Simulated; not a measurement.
# O4Cl2Tl2Bi2, r2SCAN: a self-consistent calculation at fixed positions

Program: an electronic-structure code (development build), plane waves with its own PAW datasets. The cell is a slab in vacuum. It was generated, and needn't be a real material.

## Input

Lengths are in Å, energies in eV and positions fractional. Keys for the starting density, mixing and convergence are left out.

```yaml
crystal:
  lattice:
    - [7.696196, 0.0, 0.0]
    - [0.02409, 4.226546, 0.0]
    - [0.0, 0.0, 18.725806]
  atoms:
    - { symbol: O, position: [0.819697, 0.151996, 0.109218] }
    - { symbol: O, position: [0.088951, 0.792455, 0.10032] }
    - { symbol: O, position: [0.343404, 0.238441, 0.128065] }
    - { symbol: O, position: [0.579314, 0.731067, 0.088769] }
    - { symbol: Cl, position: [0.669428, 0.78449, 0.28083] }
    - { symbol: Cl, position: [0.051807, 0.190827, 0.263744] }
    - { symbol: Tl, position: [0.799794, 0.77251, 0.154528] }
    - { symbol: Tl, position: [0.072729, 0.303384, 0.055276] }
    - { symbol: Bi, position: [0.565058, 0.226782, 0.042523] }
    - { symbol: Bi, position: [0.317676, 0.73258, 0.148157] }
kpoints:
  mp_grid: { grid: [3, 4, 1], shift: [0.5, 0.5, 0.0] }
magnetization:
  spin_polarized: false
scf:
  occupations: { method: fermi_dirac }
  lower_state_search: "off"
hamiltonian:
  pseudopotentials: { kind: paw }
  xc: r2scan
basis:
  ecutwfc: 500
```

## Result

- Free energy: -52174.6964 eV per cell, -5217.4696 eV per atom (its zero depends on the PAW datasets)
- Energy extrapolated to zero smearing: -52174.6841 eV per cell
- Valence electrons: 94
- k-points at the start of the run: 6
- Spin: not polarised

Electrons near each atom are the smooth valence density's integral over a sphere (radii in Å: O 0.95, Cl 1.28, Tl 1.40, Bi 1.40). The spheres may overlap, only waves up to 11 Å⁻¹ are summed, and the values aren't ionic charges.

| Atom | Electrons |
|---|---|
| O 1 | 5.77 |
| O 2 | 5.75 |
| O 3 | 5.72 |
| O 4 | 5.74 |
| Cl 5 | 6.09 |
| Cl 6 | 6.08 |
| Tl 7 | 11.63 |
| Tl 8 | 11.36 |
| Bi 9 | 12.63 |
| Bi 10 | 12.96 |

Long-wave Fourier components of the smooth valence density, as its integral over the cell times exp(-iG·r), in electrons:

| h k l | d, Å | Re | Im |
|---|---|---|---|
| 0 0 1 | 18.726 | 58.5 | -59.0 |
| 0 0 2 | 9.363 | 5.32 | -57.6 |
| 1 0 0 | 7.696 | -1.24 | 2.53 |
| 1 0 1 | 7.118 | -1.56 | -2.54 |
| 1 0 -1 | 7.118 | -5.37 | 0.22 |
| 0 0 3 | 6.242 | -12.3 | -33.9 |
| 1 0 2 | 5.945 | -8.31 | 0.41 |
| 1 0 -2 | 5.945 | -1.32 | -3.44 |
| 1 0 3 | 4.848 | -3.96 | 8.96 |
| 1 0 -3 | 4.848 | 2.09 | 1.41 |
| 0 0 4 | 4.681 | -18.1 | -21.3 |
| 0 1 0 | 4.226 | 5.65 | 1.12 |
| 0 1 1 | 4.123 | 10.7 | -10.7 |
| 0 1 -1 | 4.123 | -7.67 | -0.76 |

This state isn't known to be the ground state.
